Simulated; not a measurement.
# Mn12Dy, PBE: a self-consistent calculation at fixed positions

Program: an electronic-structure code (development build), plane waves with its own PAW datasets. The cell matches entry 8104223 of the Crystallography Open Database, at 1.032 times its volume per atom.

## Input

Lengths are in Å, energies in eV and positions fractional. Keys for the starting density, mixing and convergence are left out.

```yaml
crystal:
  lattice:
    - [0.0, 0.0, 4.813415]
    - [4.334903, -4.334903, 2.406707]
    - [4.334903, 4.334903, -2.406707]
  atoms:
    - { symbol: Mn, position: [0.0, 0.36, 0.36] }
    - { symbol: Mn, position: [0.36, 0.64, 0.36] }
    - { symbol: Mn, position: [0.0, 0.64, 0.64] }
    - { symbol: Mn, position: [0.64, 0.36, 0.64] }
    - { symbol: Mn, position: [0.5, 0.0, 0.5] }
    - { symbol: Mn, position: [0.5, 0.5, 0.0] }
    - { symbol: Mn, position: [0.0, 0.0, 0.5] }
    - { symbol: Mn, position: [0.0, 0.5, 0.0] }
    - { symbol: Mn, position: [0.5, 0.78, 0.78] }
    - { symbol: Mn, position: [0.28, 0.22, 0.78] }
    - { symbol: Mn, position: [0.5, 0.22, 0.22] }
    - { symbol: Mn, position: [0.72, 0.78, 0.22] }
    - { symbol: Dy, position: [0.0, 0.0, 0.0] }
kpoints:
  mp_grid: { grid: [4, 3, 3], shift: [0.5, 0.0, 0.0] }
magnetization:
  spin_polarized: false
scf:
  occupations: { method: fermi_dirac }
  lower_state_search: "off"
hamiltonian:
  pseudopotentials: { kind: paw }
  xc: pbe
basis:
  ecutwfc: 420
```

## Result

- Free energy: -57385.2751 eV per cell, -4414.2519 eV per atom (its zero depends on the PAW datasets)
- Energy extrapolated to zero smearing: -57384.5517 eV per cell
- Valence electrons: 200
- k-points at the start of the run: 12
- Spin: not polarised

Electrons near each atom are the smooth valence density's integral over a sphere (radii in Å: Mn 1.40, Dy 1.40). The spheres may overlap, only waves up to 11 Å⁻¹ are summed, and the values aren't ionic charges.

| Atom | Electrons |
|---|---|
| Mn 1 | 14.55 |
| Mn 2 | 14.55 |
| Mn 3 | 14.55 |
| Mn 4 | 14.55 |
| Mn 5 | 14.89 |
| Mn 6 | 14.89 |
| Mn 7 | 14.89 |
| Mn 8 | 14.89 |
| Mn 9 | 14.70 |
| Mn 10 | 14.70 |
| Mn 11 | 14.70 |
| Mn 12 | 14.70 |
| Dy 13 | 17.92 |

Long-wave Fourier components of the smooth valence density, as its integral over the cell times exp(-iG·r), in electrons:

| h k l | d, Å | Re | Im |
|---|---|---|---|
| 0 0 1 | 6.130 | -6.92 | 0.00 |
| 0 1 0 | 6.130 | -6.92 | 0.00 |
| 0 1 -1 | 4.335 | -12.1 | 0.00 |
| 0 1 1 | 4.335 | -12.1 | 0.00 |
| 1 0 0 | 4.208 | -4.86 | 0.00 |
| 1 0 -1 | 4.208 | -4.86 | 0.00 |
| 1 1 0 | 4.208 | -4.86 | 0.00 |
| 1 1 -1 | 4.208 | -4.86 | 0.00 |
| 0 0 2 | 3.065 | 7.92 | 0.00 |
| 0 2 0 | 3.065 | 7.92 | 0.00 |
| 1 0 1 | 3.019 | 11.0 | 0.00 |
| 1 1 1 | 3.019 | 11.0 | 0.00 |
| 1 0 -2 | 3.019 | 11.0 | 0.00 |
| 1 1 -2 | 3.019 | 11.0 | 0.00 |

This state isn't known to be the ground state.
